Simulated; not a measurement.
# Co2Y5CuS, a composed functional: a self-consistent calculation at fixed positions

Program: an electronic-structure code (development build), plane waves with its own PAW datasets. The cell is a known structure type with other elements put in, at an estimated volume. It was generated, and needn't be a real material.

## Input

Lengths are in Å, energies in eV and positions fractional. Keys for the starting density, mixing and convergence are left out.

```yaml
crystal:
  lattice:
    - [4.91219, 0.0, 0.0]
    - [0.0, 4.91219, 0.0]
    - [0.0, 0.0, 8.843993]
  atoms:
    - { symbol: Co, position: [0.0, 0.0, 0.2198] }
    - { symbol: Co, position: [0.0, 0.0, 0.7802] }
    - { symbol: "Y", position: [0.5, 0.0, 0.2622] }
    - { symbol: "Y", position: [0.0, 0.5, 0.2622] }
    - { symbol: "Y", position: [0.5, 0.0, 0.7378] }
    - { symbol: "Y", position: [0.0, 0.5, 0.7378] }
    - { symbol: Cu, position: [0.0, 0.0, 0.0] }
    - { symbol: "Y", position: [0.0, 0.0, 0.5] }
    - { symbol: S, position: [0.5, 0.5, 0.5] }
kpoints:
  mp_grid: { grid: [4, 4, 2], shift: [0.5, 0.5, 0.5] }
magnetization:
  spin_polarized: false
scf:
  occupations: { method: fermi_dirac }
  lower_state_search: "off"
hamiltonian:
  pseudopotentials: { kind: paw }
  xc: { exchange: pbe, correlation: vwn5 }
basis:
  ecutwfc: 420
```

## Result

- Free energy: -37349.6243 eV per cell, -4149.9583 eV per atom (its zero depends on the PAW datasets)
- Energy extrapolated to zero smearing: -37349.5007 eV per cell
- Valence electrons: 114
- k-points at the start of the run: 3
- Spin: not polarised

Electrons near each atom are the smooth valence density's integral over a sphere (radii in Å: Co 1.39, Y 1.40, Cu 1.40, S 1.32). The spheres may overlap, only waves up to 11 Å⁻¹ are summed, and the values aren't ionic charges.

| Atom | Electrons |
|---|---|
| Co 1 | 17.75 |
| Co 2 | 17.75 |
| Y 3 | 9.12 |
| Y 4 | 9.12 |
| Y 5 | 9.12 |
| Y 6 | 9.12 |
| Cu 7 | 19.49 |
| Y 8 | 9.32 |
| S 9 | 5.24 |

Long-wave Fourier components of the smooth valence density, as its integral over the cell times exp(-iG·r), in electrons:

| h k l | d, Å | Re | Im |
|---|---|---|---|
| 0 0 1 | 8.844 | 6.15 | 0.00 |
| 0 1 0 | 4.912 | 51.1 | 0.00 |
| 1 0 0 | 4.912 | 51.1 | 0.00 |
| 0 0 2 | 4.422 | -28.8 | 0.00 |
| 0 1 1 | 4.294 | 18.7 | 0.00 |
| 0 1 -1 | 4.294 | 18.7 | 0.00 |
| 1 0 1 | 4.294 | 18.7 | 0.00 |
| 1 0 -1 | 4.294 | 18.7 | 0.00 |
| 1 1 0 | 3.473 | 27.8 | 0.00 |
| 1 -1 0 | 3.473 | 27.8 | 0.00 |
| 0 1 2 | 3.287 | -7.02 | 0.00 |
| 0 1 -2 | 3.287 | -7.02 | 0.00 |
| 1 0 2 | 3.287 | -7.02 | 0.00 |
| 1 0 -2 | 3.287 | -7.02 | 0.00 |

This state isn't known to be the ground state.
